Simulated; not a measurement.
# F6KTl2Mo, a composed functional: a self-consistent calculation at fixed positions

Program: an electronic-structure code (development build), plane waves with its own PAW datasets. The cell is strained, with displaced atoms. It was generated, and needn't be a real material.

## Input

Lengths are in Å, energies in eV and positions fractional. Keys for the starting density, mixing and convergence are left out.

```yaml
crystal:
  lattice:
    - [-0.002073, 4.648515, 4.633903]
    - [4.612216, 0.011552, 4.620278]
    - [4.615342, 4.638017, 0.008426]
  atoms:
    - { symbol: F, position: [0.773462, 0.222941, 0.235634] }
    - { symbol: F, position: [0.241706, 0.77683, 0.215226] }
    - { symbol: F, position: [0.211999, 0.78451, 0.778881] }
    - { symbol: F, position: [0.77909, 0.223059, 0.773333] }
    - { symbol: F, position: [0.233843, 0.22128, 0.77873] }
    - { symbol: F, position: [0.782386, 0.761169, 0.230167] }
    - { symbol: K, position: [0.502575, 0.499206, 0.504108] }
    - { symbol: Tl, position: [0.24521, 0.245048, 0.256692] }
    - { symbol: Tl, position: [0.748607, 0.754908, 0.744254] }
    - { symbol: Mo, position: [0.995148, 0.014916, 0.996032] }
kpoints:
  mp_grid: { grid: [4, 4, 4], shift: [0.0, 0.0, 0.0] }
magnetization:
  spin_polarized: false
scf:
  occupations: { method: tetrahedron }
  lower_state_search: "off"
hamiltonian:
  pseudopotentials: { kind: paw }
  xc: { exchange: { b88: 0.17, slater: 0.83 }, correlation: lda }
basis:
  ecutwfc: 420
```

## Result

- Free energy: -33612.9103 eV per cell, -3361.2910 eV per atom (its zero depends on the PAW datasets)
- Valence electrons: 91
- k-points at the start of the run: 36
- Spin: not polarised

Electrons near each atom are the smooth valence density's integral over a sphere (radii in Å: F 0.96, K 1.40, Tl 1.40, Mo 1.40). The spheres may overlap, only waves up to 11 Å⁻¹ are summed, and the values aren't ionic charges.

| Atom | Electrons |
|---|---|
| F 1 | 6.66 |
| F 2 | 6.64 |
| F 3 | 6.66 |
| F 4 | 6.67 |
| F 5 | 6.66 |
| F 6 | 6.64 |
| K 7 | 7.90 |
| Tl 8 | 11.06 |
| Tl 9 | 11.06 |
| Mo 10 | 12.61 |

Long-wave Fourier components of the smooth valence density, as its integral over the cell times exp(-iG·r), in electrons:

| h k l | d, Å | Re | Im |
|---|---|---|---|
| 1 0 0 | 5.351 | 10.2 | 0.37 |
| 1 1 1 | 5.347 | 9.00 | -0.30 |
| 0 0 1 | 5.335 | 9.27 | 0.37 |
| 0 1 0 | 5.330 | 10.9 | -0.99 |
| 1 0 1 | 4.638 | 11.4 | -0.67 |
| 1 1 0 | 4.623 | 11.3 | -1.70 |
| 0 1 1 | 4.615 | 11.6 | 0.85 |
| 2 1 1 | 3.282 | 18.1 | 2.32 |
| 1 1 2 | 3.272 | 18.2 | -0.16 |
| 1 -1 0 | 3.271 | 18.4 | -0.04 |
| 1 0 -1 | 3.268 | 18.3 | -1.47 |
| 0 1 -1 | 3.266 | 18.2 | -1.04 |
| 1 2 1 | 3.264 | 18.1 | -1.18 |
| 2 0 1 | 2.798 | 2.50 | 1.23 |

This state isn't known to be the ground state.
